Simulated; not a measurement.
# MoCu3S4, r2SCAN: a self-consistent calculation at fixed positions

Program: an electronic-structure code (development build), plane waves with its own PAW datasets. The cell is a crystal's, with a point defect. It was generated, and needn't be a real material.

## Input

Lengths are in Å, energies in eV and positions fractional. Keys for the starting density, mixing and convergence are left out.

```yaml
crystal:
  lattice:
    - [5.520921, -0.005241, 0.080576]
    - [-0.005241, 5.375895, 0.031836]
    - [0.080576, 0.031836, 5.358301]
  atoms:
    - { symbol: Mo, position: [0.998607, 0.005034, 0.988442] }
    - { symbol: Cu, position: [0.509229, 0.975786, 0.005157] }
    - { symbol: Cu, position: [0.033518, 0.518516, 0.016787] }
    - { symbol: Cu, position: [0.979638, 0.98635, 0.484849] }
    - { symbol: S, position: [0.236688, 0.22512, 0.249986] }
    - { symbol: S, position: [0.244436, 0.774977, 0.763936] }
    - { symbol: S, position: [0.743551, 0.747625, 0.254749] }
    - { symbol: S, position: [0.775249, 0.233886, 0.775039] }
kpoints:
  mp_grid: { grid: [3, 4, 4], shift: [0.0, 0.5, 0.5] }
magnetization:
  spin_polarized: false
scf:
  occupations: { method: fermi_dirac, width: 0.1154 }
  lower_state_search: "off"
hamiltonian:
  pseudopotentials: { kind: paw }
  xc: r2scan
total_charge: -1
basis:
  ecutwfc: 500
```

## Result

- Free energy: -28478.4107 eV per cell, -3559.8013 eV per atom (its zero depends on the PAW datasets)
- Energy extrapolated to zero smearing: -28478.2656 eV per cell
- Valence electrons: 96
- k-points at the start of the run: 24
- Spin: not polarised

Electrons near each atom are the smooth valence density's integral over a sphere (radii in Å: Mo 1.40, Cu 1.40, S 1.32). The spheres may overlap, only waves up to 11 Å⁻¹ are summed, and the values aren't ionic charges.

| Atom | Electrons |
|---|---|
| Mo 1 | 13.50 |
| Cu 2 | 18.94 |
| Cu 3 | 18.89 |
| Cu 4 | 19.01 |
| S 5 | 5.60 |
| S 6 | 5.72 |
| S 7 | 5.55 |
| S 8 | 5.75 |

Long-wave Fourier components of the smooth valence density, as its integral over the cell times exp(-iG·r), in electrons:

| h k l | d, Å | Re | Im |
|---|---|---|---|
| 1 0 0 | 5.519 | 29.4 | -0.35 |
| 0 1 0 | 5.376 | 30.3 | 5.78 |
| 0 0 1 | 5.356 | 29.5 | -3.30 |
| 1 0 1 | 3.902 | -6.56 | -5.62 |
| 1 -1 0 | 3.855 | -5.79 | 5.99 |
| 1 1 0 | 3.847 | -5.84 | 5.10 |
| 0 1 1 | 3.817 | -5.79 | 3.01 |
| 1 0 -1 | 3.788 | -6.51 | -2.79 |
| 0 1 -1 | 3.772 | -6.70 | 1.50 |
| 1 1 1 | 3.168 | -34.0 | 12.5 |
| 1 -1 1 | 3.147 | -36.7 | -5.70 |
| 1 -1 -1 | 3.111 | -36.5 | 14.0 |
| 1 1 -1 | 3.082 | -34.6 | -12.0 |
| 2 0 0 | 2.760 | 38.6 | -3.71 |

This state isn't known to be the ground state.
